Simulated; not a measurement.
# Sb4Pr2Pd2, RPBE: a self-consistent calculation at fixed positions

Program: an electronic-structure code (development build), plane waves with its own PAW datasets. The cell is strained, with displaced atoms. It was generated, and needn't be a real material.

## Input

Lengths are in Å, energies in eV and positions fractional. Keys for the starting density, mixing and convergence are left out.

```yaml
crystal:
  lattice:
    - [4.572431, 0.083167, -0.110437]
    - [0.083167, 4.36347, 0.128971]
    - [-0.242252, 0.282906, 10.301638]
  atoms:
    - { symbol: Sb, position: [0.772494, 0.243864, 0.501598] }
    - { symbol: Sb, position: [0.203827, 0.74951, 0.498371] }
    - { symbol: Sb, position: [0.276491, 0.273511, 0.638996] }
    - { symbol: Sb, position: [0.757159, 0.738602, 0.320353] }
    - { symbol: Pr, position: [0.248698, 0.270075, 0.244072] }
    - { symbol: Pr, position: [0.7207, 0.875275, 0.726316] }
    - { symbol: Pd, position: [0.718093, 0.238337, 0.988422] }
    - { symbol: Pd, position: [0.185757, 0.75666, 0.0048] }
kpoints:
  mp_grid: { grid: [4, 4, 2], shift: [0.5, 0.5, 0.0] }
magnetization:
  spin_polarized: false
scf:
  occupations: { method: fermi_dirac }
  lower_state_search: "off"
hamiltonian:
  pseudopotentials: { kind: paw }
  xc: rpbe
basis:
  ecutwfc: 420
```

## Result

- Free energy: -53817.5252 eV per cell, -6727.1907 eV per atom (its zero depends on the PAW datasets)
- Energy extrapolated to zero smearing: -53817.0797 eV per cell
- Valence electrons: 122
- k-points at the start of the run: 16
- Spin: not polarised

Electrons near each atom are the smooth valence density's integral over a sphere (radii in Å: Sb 1.40, Pr 1.40, Pd 1.40). The spheres may overlap, only waves up to 11 Å⁻¹ are summed, and the values aren't ionic charges.

| Atom | Electrons |
|---|---|
| Sb 1 | 13.51 |
| Sb 2 | 13.53 |
| Sb 3 | 13.60 |
| Sb 4 | 13.29 |
| Pr 5 | 10.41 |
| Pr 6 | 10.60 |
| Pd 7 | 16.96 |
| Pd 8 | 16.96 |

Long-wave Fourier components of the smooth valence density, as its integral over the cell times exp(-iG·r), in electrons:

| h k l | d, Å | Re | Im |
|---|---|---|---|
| 0 0 1 | 10.279 | -10.3 | -1.34 |
| 0 0 2 | 5.140 | 26.9 | -4.77 |
| 1 0 0 | 4.566 | 4.86 | 1.33 |
| 0 1 0 | 4.356 | 4.56 | -2.27 |
| 1 0 -1 | 4.251 | -1.55 | 5.14 |
| 1 0 1 | 4.098 | 0.25 | -2.55 |
| 0 1 1 | 4.097 | 8.26 | 7.40 |
| 0 1 -1 | 3.929 | -5.08 | -4.76 |
| 1 0 -2 | 3.500 | 25.9 | -4.90 |
| 0 0 3 | 3.426 | 26.1 | 9.63 |
| 0 1 2 | 3.423 | -14.9 | -2.70 |
| 1 0 2 | 3.333 | -9.63 | -1.44 |
| 0 1 -2 | 3.231 | 12.4 | -1.70 |
| 1 1 0 | 3.215 | 12.1 | 16.3 |

This state isn't known to be the ground state.
